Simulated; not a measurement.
# Ge4Rh8, PBE: a self-consistent calculation at fixed positions

Program: an electronic-structure code (development build), plane waves with its own PAW datasets. The cell is a slab in vacuum. It was generated, and needn't be a real material.

## Input

Lengths are in Å, energies in eV and positions fractional. Keys for the starting density, mixing and convergence are left out.

```yaml
crystal:
  lattice:
    - [3.923107, 0.0, 0.0]
    - [0.075706, 7.257511, 0.0]
    - [0.0, 0.0, 16.609513]
  atoms:
    - { symbol: Ge, position: [0.28405, 0.623358, 0.2867] }
    - { symbol: Ge, position: [0.768583, 0.383786, 0.149174] }
    - { symbol: Ge, position: [0.790588, 0.112969, 0.311026] }
    - { symbol: Ge, position: [0.277471, 0.903854, 0.125066] }
    - { symbol: Rh, position: [0.276541, 0.211669, 0.071629] }
    - { symbol: Rh, position: [0.758663, 0.824226, 0.063455] }
    - { symbol: Rh, position: [0.795338, 0.722903, 0.195382] }
    - { symbol: Rh, position: [0.269247, 0.269726, 0.2463] }
    - { symbol: Rh, position: [0.223784, 0.577911, 0.115744] }
    - { symbol: Rh, position: [0.827691, 0.394878, 0.013291] }
    - { symbol: Rh, position: [0.806817, 0.07375, 0.171684] }
    - { symbol: Rh, position: [0.235593, 0.9284, 0.272671] }
kpoints:
  mp_grid: { grid: [5, 3, 1], shift: [0.5, 0.5, 0.0] }
magnetization:
  spin_polarized: false
scf:
  occupations: { method: fermi_dirac }
  lower_state_search: "off"
hamiltonian:
  pseudopotentials: { kind: paw }
  xc: pbe
basis:
  ecutwfc: 420
```

## Result

- Free energy: -68397.3907 eV per cell, -5699.7826 eV per atom (its zero depends on the PAW datasets)
- Energy extrapolated to zero smearing: -68397.2092 eV per cell
- Valence electrons: 192
- k-points at the start of the run: 8
- Spin: not polarised

Electrons near each atom are the smooth valence density's integral over a sphere (radii in Å: Ge 1.40, Rh 1.40). The spheres may overlap, only waves up to 11 Å⁻¹ are summed, and the values aren't ionic charges.

| Atom | Electrons |
|---|---|
| Ge 1 | 13.07 |
| Ge 2 | 13.73 |
| Ge 3 | 13.30 |
| Ge 4 | 14.11 |
| Rh 5 | 16.39 |
| Rh 6 | 16.60 |
| Rh 7 | 16.86 |
| Rh 8 | 16.45 |
| Rh 9 | 16.63 |
| Rh 10 | 16.24 |
| Rh 11 | 16.95 |
| Rh 12 | 16.77 |

Long-wave Fourier components of the smooth valence density, as its integral over the cell times exp(-iG·r), in electrons:

| h k l | d, Å | Re | Im |
|---|---|---|---|
| 0 0 1 | 16.610 | 80.8 | -137 |
| 0 0 2 | 8.305 | -38.9 | -72.6 |
| 0 1 0 | 7.258 | 9.70 | -4.42 |
| 0 1 1 | 6.650 | -7.00 | -18.6 |
| 0 1 -1 | 6.650 | -10.3 | 12.5 |
| 0 0 3 | 5.537 | -9.05 | -4.97 |
| 0 1 2 | 5.465 | -12.8 | -3.40 |
| 0 1 -2 | 5.465 | -24.1 | -9.34 |
| 0 1 3 | 4.402 | 0.89 | -4.88 |
| 0 1 -3 | 4.402 | -3.70 | -17.7 |
| 0 0 4 | 4.152 | 4.73 | -28.2 |
| 1 0 0 | 3.923 | 14.3 | -2.53 |
| 1 0 1 | 3.818 | -2.23 | 2.47 |
| 1 0 -1 | 3.818 | 18.7 | 18.7 |

This state isn't known to be the ground state.
